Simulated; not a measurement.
# As2Mg2Na2, PBE: a self-consistent calculation at fixed positions

Program: an electronic-structure code (development build), plane waves with its own PAW datasets. The cell matches entry 8103917 of the Crystallography Open Database, at 1.028 times its volume per atom.

## Input

Lengths are in Å, energies in eV and positions fractional. Keys for the starting density, mixing and convergence are left out.

```yaml
crystal:
  lattice:
    - [4.458561, 0.0, 0.0]
    - [0.0, 4.458561, 0.0]
    - [0.0, 0.0, 7.197088]
  atoms:
    - { symbol: As, position: [0.25, 0.25, 0.21441] }
    - { symbol: As, position: [0.75, 0.75, 0.78559] }
    - { symbol: Mg, position: [0.75, 0.25, 0.0] }
    - { symbol: Mg, position: [0.25, 0.75, 0.0] }
    - { symbol: Na, position: [0.25, 0.25, 0.63048] }
    - { symbol: Na, position: [0.75, 0.75, 0.36952] }
kpoints:
  mp_grid: { grid: [4, 4, 3], shift: [0.0, 0.0, 0.5] }
magnetization:
  spin_polarized: false
scf:
  occupations: { method: fermi_dirac }
  lower_state_search: "off"
hamiltonian:
  pseudopotentials: { kind: paw }
  xc: pbe
basis:
  ecutwfc: 420
```

## Result

- Free energy: -16536.5115 eV per cell, -2756.0853 eV per atom (its zero depends on the PAW datasets)
- Energy extrapolated to zero smearing: -16536.5112 eV per cell
- Valence electrons: 68
- k-points at the start of the run: 12
- Spin: not polarised

Electrons near each atom are the smooth valence density's integral over a sphere (radii in Å: As 1.40, Mg 1.40, Na 1.40). The spheres may overlap, only waves up to 11 Å⁻¹ are summed, and the values aren't ionic charges.

| Atom | Electrons |
|---|---|
| As 1 | 14.11 |
| As 2 | 14.11 |
| Mg 3 | 9.00 |
| Mg 4 | 9.00 |
| Na 5 | 8.21 |
| Na 6 | 8.21 |

Long-wave Fourier components of the smooth valence density, as its integral over the cell times exp(-iG·r), in electrons:

| h k l | d, Å | Re | Im |
|---|---|---|---|
| 0 0 1 | 7.197 | 13.2 | 0.00 |
| 0 1 1 | 3.790 | -12.1 | 0.00 |
| 0 1 -1 | 3.790 | 12.1 | 0.00 |
| 1 0 1 | 3.790 | -12.1 | 0.00 |
| 1 0 -1 | 3.790 | 12.1 | 0.00 |
| 0 0 2 | 3.599 | -6.11 | 0.00 |
| 1 1 0 | 3.153 | -20.0 | 0.00 |
| 1 -1 0 | 3.153 | 20.0 | 0.00 |
| 1 1 1 | 2.888 | 18.5 | 0.00 |
| 1 1 -1 | 2.888 | 18.5 | 0.00 |
| 1 -1 1 | 2.888 | -18.5 | 0.00 |
| 1 -1 -1 | 2.888 | -18.5 | 0.00 |
| 0 1 2 | 2.800 | -21.2 | 0.00 |
| 0 1 -2 | 2.800 | 21.2 | 0.00 |

This state isn't known to be the ground state.
